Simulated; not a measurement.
# MgBr2, HSE06 with spin-orbit coupling: a self-consistent calculation at fixed positions

Program: an electronic-structure code (development build), plane waves with its own PAW datasets. The cell is strained, with displaced atoms. It was generated, and needn't be a real material.

## Input

Lengths are in Å, energies in eV and positions fractional. Keys for the starting density, mixing and convergence are left out.

```yaml
crystal:
  lattice:
    - [3.814325, -0.035604, 0.013346]
    - [-1.937996, 3.320653, 0.048114]
    - [0.021928, 0.103943, 6.307587]
  atoms:
    - { symbol: Mg, position: [0.985065, 0.059882, 0.077728] }
    - { symbol: Br, position: [0.397429, 0.70228, 0.25524] }
    - { symbol: Br, position: [0.671843, 0.33041, 0.74338] }
kpoints:
  mp_grid: { grid: [3, 3, 2], shift: [0, 0, 0] }
magnetization:
  noncollinear: true
  spin_orbit: true
scf:
  occupations: { method: fermi_dirac }
hamiltonian:
  pseudopotentials: { kind: paw_fr }
  xc: hse06
basis:
  ecutwfc: 420
```

## Result

The hybrid ran on the mesh above. Its free energy and density were then corrected to a 6×5×3 mesh, by adding the change that a PBE run showed between the two meshes.

- Free energy: -7496.3186 eV per cell, -2498.7729 eV per atom (its zero depends on the PAW datasets)
- Valence electrons: 24
- k-points at the start of the run: 10
- Spin: spinor wavefunctions, with every site's spin moment under 0.01 μB

Electrons near each atom are the smooth valence density's integral over a sphere (radii in Å: Mg 1.40, Br 1.40). The spheres may overlap, only waves up to 11 Å⁻¹ are summed, and the values aren't ionic charges.

| Atom | Electrons |
|---|---|
| Mg 1 | 9.09 |
| Br 2 | 6.27 |
| Br 3 | 6.07 |

Long-wave Fourier components of the smooth valence density, as its integral over the cell times exp(-iG·r), in electrons:

| h k l | d, Å | Re | Im |
|---|---|---|---|
| 0 0 1 | 6.305 | 7.38 | -3.92 |
| 1 -1 0 | 3.330 | 3.50 | 3.73 |
| 0 1 0 | 3.301 | 4.16 | -2.39 |
| 1 0 0 | 3.276 | 2.94 | 1.65 |
| 0 0 2 | 3.152 | -2.29 | -6.07 |
| 0 1 1 | 2.965 | 9.74 | -5.84 |
| 1 -1 -1 | 2.957 | -0.96 | 6.38 |
| 1 0 1 | 2.934 | 2.42 | -1.76 |
| 1 -1 1 | 2.932 | 11.9 | -0.66 |
| 0 1 -1 | 2.885 | 2.03 | 1.28 |
| 1 0 -1 | 2.880 | 9.72 | 2.87 |
| 0 1 2 | 2.319 | 2.36 | -6.34 |
| 1 -1 -2 | 2.301 | 2.02 | 5.99 |
| 1 0 2 | 2.298 | 5.86 | -5.18 |

This state isn't known to be the ground state.
